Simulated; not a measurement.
# Si4Ce2Co4, BLYP: a self-consistent calculation at fixed positions

Program: an electronic-structure code (development build), plane waves with its own PAW datasets. The cell is strained, with displaced atoms. It was generated, and needn't be a real material.

## Input

Lengths are in Å, energies in eV and positions fractional. Keys for the starting density, mixing and convergence are left out.

```yaml
crystal:
  lattice:
    - [0.16482, 7.705339, -0.040967]
    - [3.824244, 0.08241, 0.102318]
    - [1.82698, 1.992834, -4.608022]
  atoms:
    - { symbol: Si, position: [0.208645, 0.368953, 0.247893] }
    - { symbol: Si, position: [0.686683, 0.371086, 0.268056] }
    - { symbol: Si, position: [0.306358, 0.625446, 0.762762] }
    - { symbol: Si, position: [0.817706, 0.634994, 0.75151] }
    - { symbol: Ce, position: [0.997482, 0.962237, 0.003025] }
    - { symbol: Ce, position: [0.501573, 0.982032, 0.012426] }
    - { symbol: Co, position: [0.361987, 0.24819, 0.506055] }
    - { symbol: Co, position: [0.868448, 0.237161, 0.507709] }
    - { symbol: Co, position: [0.120083, 0.707104, 0.51755] }
    - { symbol: Co, position: [0.61682, 0.765814, 0.508] }
kpoints:
  mp_grid: { grid: [3, 5, 4], shift: [0.5, 0.5, 0.5] }
magnetization:
  spin_polarized: false
scf:
  occupations: { method: gaussian, width: 0.1689 }
  lower_state_search: "off"
hamiltonian:
  pseudopotentials: { kind: paw }
  xc: blyp
basis:
  ecutwfc: 420
```

## Result

- Free energy: -36287.9189 eV per cell, -3628.7919 eV per atom (its zero depends on the PAW datasets)
- Energy extrapolated to zero smearing: -36287.8348 eV per cell
- Valence electrons: 108
- k-points at the start of the run: 30
- Spin: not polarised

Electrons near each atom are the smooth valence density's integral over a sphere (radii in Å: Si 1.40, Ce 1.40, Co 1.39). The spheres may overlap, only waves up to 11 Å⁻¹ are summed, and the values aren't ionic charges.

| Atom | Electrons |
|---|---|
| Si 1 | 4.36 |
| Si 2 | 4.20 |
| Si 3 | 4.24 |
| Si 4 | 4.22 |
| Ce 5 | 9.59 |
| Ce 6 | 9.60 |
| Co 7 | 17.49 |
| Co 8 | 17.35 |
| Co 9 | 17.45 |
| Co 10 | 17.39 |

Long-wave Fourier components of the smooth valence density, as its integral over the cell times exp(-iG·r), in electrons:

| h k l | d, Å | Re | Im |
|---|---|---|---|
| 1 0 0 | 7.081 | 0.06 | -0.66 |
| 1 0 1 | 4.855 | 0.36 | 2.08 |
| 0 0 1 | 4.644 | -43.8 | 2.93 |
| 0 1 0 | 3.600 | 6.10 | 1.63 |
| 2 0 1 | 3.572 | 9.65 | 0.07 |
| 2 0 0 | 3.541 | 5.69 | 0.28 |
| 0 1 1 | 3.465 | 6.73 | 2.03 |
| 1 1 1 | 3.394 | 2.46 | -1.65 |
| 1 -1 0 | 3.340 | -2.39 | 4.25 |
| 1 0 -1 | 3.330 | -0.55 | -0.96 |
| 1 1 0 | 3.093 | -3.46 | 4.10 |
| 1 -1 -1 | 2.891 | 2.18 | -4.04 |
| 2 1 1 | 2.771 | -36.9 | -4.61 |
| 2 -1 0 | 2.654 | -36.7 | -3.16 |

This state isn't known to be the ground state.
